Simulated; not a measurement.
# K4N4C4Se4, r2SCAN: a self-consistent calculation at fixed positions

Program: an electronic-structure code (development build), plane waves with its own PAW datasets. The cell is a known structure type with other elements put in, at an estimated volume. It was generated, and needn't be a real material.

## Input

Lengths are in Å, energies in eV and positions fractional. Keys for the starting density, mixing and convergence are left out.

```yaml
crystal:
  lattice:
    - [6.825683, 0.0, 0.0]
    - [0.0, 7.76857, 0.0]
    - [0.0, 0.0, 6.800061]
  atoms:
    - { symbol: K, position: [0.212, 0.0, 0.75] }
    - { symbol: K, position: [0.788, 0.5, 0.25] }
    - { symbol: K, position: [0.788, 0.0, 0.25] }
    - { symbol: K, position: [0.212, 0.5, 0.75] }
    - { symbol: "N", position: [0.08, 0.25, 0.4] }
    - { symbol: "N", position: [0.92, 0.25, 0.9] }
    - { symbol: "N", position: [0.08, 0.75, 0.1] }
    - { symbol: "N", position: [0.92, 0.75, 0.6] }
    - { symbol: C, position: [0.205, 0.25, 0.28] }
    - { symbol: C, position: [0.795, 0.25, 0.78] }
    - { symbol: C, position: [0.205, 0.75, 0.22] }
    - { symbol: C, position: [0.795, 0.75, 0.72] }
    - { symbol: Se, position: [0.385, 0.25, 0.095] }
    - { symbol: Se, position: [0.615, 0.25, 0.595] }
    - { symbol: Se, position: [0.385, 0.75, 0.405] }
    - { symbol: Se, position: [0.615, 0.75, 0.905] }
kpoints:
  mp_grid: { grid: [3, 3, 3], shift: [0.0, 0.5, 0.0] }
magnetization:
  spin_polarized: false
scf:
  occupations: { method: fermi_dirac, width: 0.0967 }
  lower_state_search: "off"
hamiltonian:
  pseudopotentials: { kind: paw }
  xc: r2scan
basis:
  ecutwfc: 500
```

## Result

- Free energy: -30634.5831 eV per cell, -1914.6614 eV per atom (its zero depends on the PAW datasets)
- Energy extrapolated to zero smearing: -30634.5831 eV per cell
- Valence electrons: 136
- k-points at the start of the run: 8
- Spin: not polarised

Electrons near each atom are the smooth valence density's integral over a sphere (radii in Å: K 1.40, N 1.02, C 1.06, Se 1.40). The spheres may overlap, only waves up to 11 Å⁻¹ are summed, and the values aren't ionic charges.

| Atom | Electrons |
|---|---|
| K 1 | 7.81 |
| K 2 | 7.81 |
| K 3 | 7.81 |
| K 4 | 7.81 |
| N 5 | 5.30 |
| N 6 | 5.30 |
| N 7 | 5.30 |
| N 8 | 5.30 |
| C 9 | 4.75 |
| C 10 | 4.75 |
| C 11 | 4.75 |
| C 12 | 4.75 |
| Se 13 | 15.37 |
| Se 14 | 15.37 |
| Se 15 | 15.37 |
| Se 16 | 15.37 |

Long-wave Fourier components of the smooth valence density, as its integral over the cell times exp(-iG·r), in electrons:

| h k l | d, Å | Re | Im |
|---|---|---|---|
| 1 0 0 | 6.826 | -16.5 | 0.00 |
| 1 0 1 | 4.817 | -10.3 | 0.00 |
| 1 0 -1 | 4.817 | 10.3 | 0.00 |
| 1 1 1 | 4.094 | -19.8 | 0.00 |
| 1 1 -1 | 4.094 | -19.8 | 0.00 |
| 1 -1 1 | 4.094 | 19.8 | 0.00 |
| 1 -1 -1 | 4.094 | 19.8 | 0.00 |
| 0 2 0 | 3.884 | -52.7 | 0.00 |
| 2 0 0 | 3.413 | -14.2 | 0.00 |
| 0 0 2 | 3.400 | -9.47 | 0.00 |
| 1 2 0 | 3.376 | 24.1 | 0.00 |
| 1 -2 0 | 3.376 | 24.1 | 0.00 |
| 0 1 2 | 3.115 | -24.8 | 0.00 |
| 0 1 -2 | 3.115 | 24.8 | 0.00 |

This state isn't known to be the ground state.
